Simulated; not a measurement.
# Os2Si2La, r2SCAN: a self-consistent calculation at fixed positions

Program: an electronic-structure code (development build), plane waves with its own PAW datasets. The cell is disordered. It was generated, and needn't be a real material.

## Input

Lengths are in Å, energies in eV and positions fractional. Keys for the starting density, mixing and convergence are left out.

```yaml
crystal:
  lattice:
    - [4.547481, 0.272683, 0.593263]
    - [0.280195, 4.263014, -0.320497]
    - [-0.312385, -0.243743, 4.944099]
  atoms:
    - { symbol: Os, position: [0.755299, 0.640359, 0.938798] }
    - { symbol: Os, position: [0.833281, 0.111858, 0.305661] }
    - { symbol: Si, position: [0.935657, 0.101488, 0.778134] }
    - { symbol: Si, position: [0.304227, 0.998134, 0.038818] }
    - { symbol: La, position: [0.350192, 0.639928, 0.478956] }
kpoints:
  mp_grid: { grid: [4, 4, 4], shift: [0.5, 0.0, 0.0] }
magnetization:
  spin_polarized: false
scf:
  occupations: { method: fermi_dirac }
  lower_state_search: "off"
hamiltonian:
  pseudopotentials: { kind: paw }
  xc: r2scan
basis:
  ecutwfc: 500
```

## Result

- Free energy: -30337.5293 eV per cell, -6067.5059 eV per atom (its zero depends on the PAW datasets)
- Energy extrapolated to zero smearing: -30337.4741 eV per cell
- Valence electrons: 51
- k-points at the start of the run: 32
- Spin: not polarised

Electrons near each atom are the smooth valence density's integral over a sphere (radii in Å: Os 1.40, Si 1.40, La 1.40). The spheres may overlap, only waves up to 11 Å⁻¹ are summed, and the values aren't ionic charges.

| Atom | Electrons |
|---|---|
| Os 1 | 15.02 |
| Os 2 | 14.95 |
| Si 3 | 4.07 |
| Si 4 | 3.74 |
| La 5 | 8.36 |

Long-wave Fourier components of the smooth valence density, as its integral over the cell times exp(-iG·r), in electrons:

| h k l | d, Å | Re | Im |
|---|---|---|---|
| 0 0 1 | 4.904 | 3.15 | -6.29 |
| 1 0 0 | 4.550 | 3.99 | 16.4 |
| 0 1 0 | 4.217 | 1.33 | 5.22 |
| 1 0 1 | 3.475 | 4.23 | 6.39 |
| 0 1 -1 | 3.437 | 3.89 | 14.4 |
| 1 1 0 | 3.303 | 7.12 | -4.23 |
| 1 0 -1 | 3.211 | -2.04 | 11.5 |
| 0 1 1 | 3.002 | -11.2 | -2.35 |
| 1 -1 0 | 2.918 | 4.47 | 6.48 |
| 1 1 -1 | 2.804 | -17.2 | 2.70 |
| 1 -1 1 | 2.685 | 15.7 | -7.06 |
| 1 1 1 | 2.679 | -7.32 | -15.5 |
| 0 0 2 | 2.452 | 1.98 | 10.2 |
| 1 -1 -1 | 2.362 | -2.17 | -12.1 |

This state isn't known to be the ground state.
